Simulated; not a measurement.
# Sr2MgO6B2Si2Te2, a composed functional: a self-consistent calculation at fixed positions

Program: an electronic-structure code (development build), plane waves with its own PAW datasets. The cell is a stack of two films. It was generated, and needn't be a real material.

## Input

Lengths are in Å, energies in eV and positions fractional. Keys for the starting density, mixing and convergence are left out.

```yaml
crystal:
  lattice:
    - [4.702262, -0.012629, 0.0023]
    - [-2.362143, 4.096992, -0.002114]
    - [0.006357, -0.003054, 13.206749]
  atoms:
    - { symbol: Sr, position: [0.688424, 0.204103, 0.092816] }
    - { symbol: Sr, position: [0.317346, 0.461844, 0.409745] }
    - { symbol: Mg, position: [0.003449, 0.8199, 0.246859] }
    - { symbol: O, position: [0.30329, 0.933301, 0.371541] }
    - { symbol: O, position: [0.226685, 0.713837, 0.108465] }
    - { symbol: O, position: [0.67086, 0.685169, 0.120051] }
    - { symbol: O, position: [0.784297, 0.949514, 0.36827] }
    - { symbol: O, position: [0.796362, 0.41858, 0.337872] }
    - { symbol: O, position: [0.196188, 0.250301, 0.15949] }
    - { symbol: B, position: [0.651243, 0.112566, 0.369267] }
    - { symbol: B, position: [0.35546, 0.542828, 0.131697] }
    - { symbol: Si, position: [0.610929, 0.840553, 0.686612] }
    - { symbol: Si, position: [0.290679, 0.187753, 0.906217] }
    - { symbol: Te, position: [0.262654, 0.158122, 0.573788] }
    - { symbol: Te, position: [0.94625, 0.483375, 0.795983] }
kpoints:
  mp_grid: { grid: [5, 5, 2], shift: [0.5, 0.0, 0.5] }
magnetization:
  spin_polarized: false
scf:
  occupations: { method: fermi_dirac }
  lower_state_search: "off"
hamiltonian:
  pseudopotentials: { kind: paw }
  xc: { exchange: r2scan, correlation: pbe }
basis:
  ecutwfc: 500
```

## Result

- Free energy: -28034.1770 eV per cell, -1868.9451 eV per atom (its zero depends on the PAW datasets)
- Energy extrapolated to zero smearing: -28034.1345 eV per cell
- Valence electrons: 112
- k-points at the start of the run: 25
- Spin: not polarised

Electrons near each atom are the smooth valence density's integral over a sphere (radii in Å: Sr 1.40, Mg 1.40, O 0.95, B 1.15, Si 1.40, Te 1.40). The spheres may overlap, only waves up to 11 Å⁻¹ are summed, and the values aren't ionic charges.

| Atom | Electrons |
|---|---|
| Sr 1 | 8.27 |
| Sr 2 | 8.39 |
| Mg 3 | 9.40 |
| O 4 | 5.94 |
| O 5 | 6.08 |
| O 6 | 6.05 |
| O 7 | 6.14 |
| O 8 | 6.00 |
| O 9 | 6.07 |
| B 10 | 6.41 |
| B 11 | 7.01 |
| Si 12 | 2.70 |
| Si 13 | 2.64 |
| Te 14 | 14.12 |
| Te 15 | 13.95 |

Long-wave Fourier components of the smooth valence density, as its integral over the cell times exp(-iG·r), in electrons:

| h k l | d, Å | Re | Im |
|---|---|---|---|
| 0 0 1 | 13.207 | -6.81 | -23.7 |
| 0 0 2 | 6.603 | -11.2 | -3.49 |
| 0 0 3 | 4.402 | -8.16 | -19.4 |
| 0 1 0 | 4.091 | -2.85 | -6.16 |
| 1 -1 0 | 4.086 | -0.15 | -10.5 |
| 1 0 0 | 4.067 | 10.1 | -8.83 |
| 0 1 -1 | 3.908 | -21.0 | 16.0 |
| 0 1 1 | 3.907 | -0.51 | -1.38 |
| 1 -1 1 | 3.905 | -11.2 | -4.31 |
| 1 -1 -1 | 3.902 | -12.4 | 10.5 |
| 1 0 1 | 3.888 | 5.23 | 14.4 |
| 1 0 -1 | 3.886 | 2.14 | 7.55 |
| 0 1 -2 | 3.478 | 11.2 | -4.95 |
| 0 1 2 | 3.477 | 4.91 | -16.5 |

This state isn't known to be the ground state.
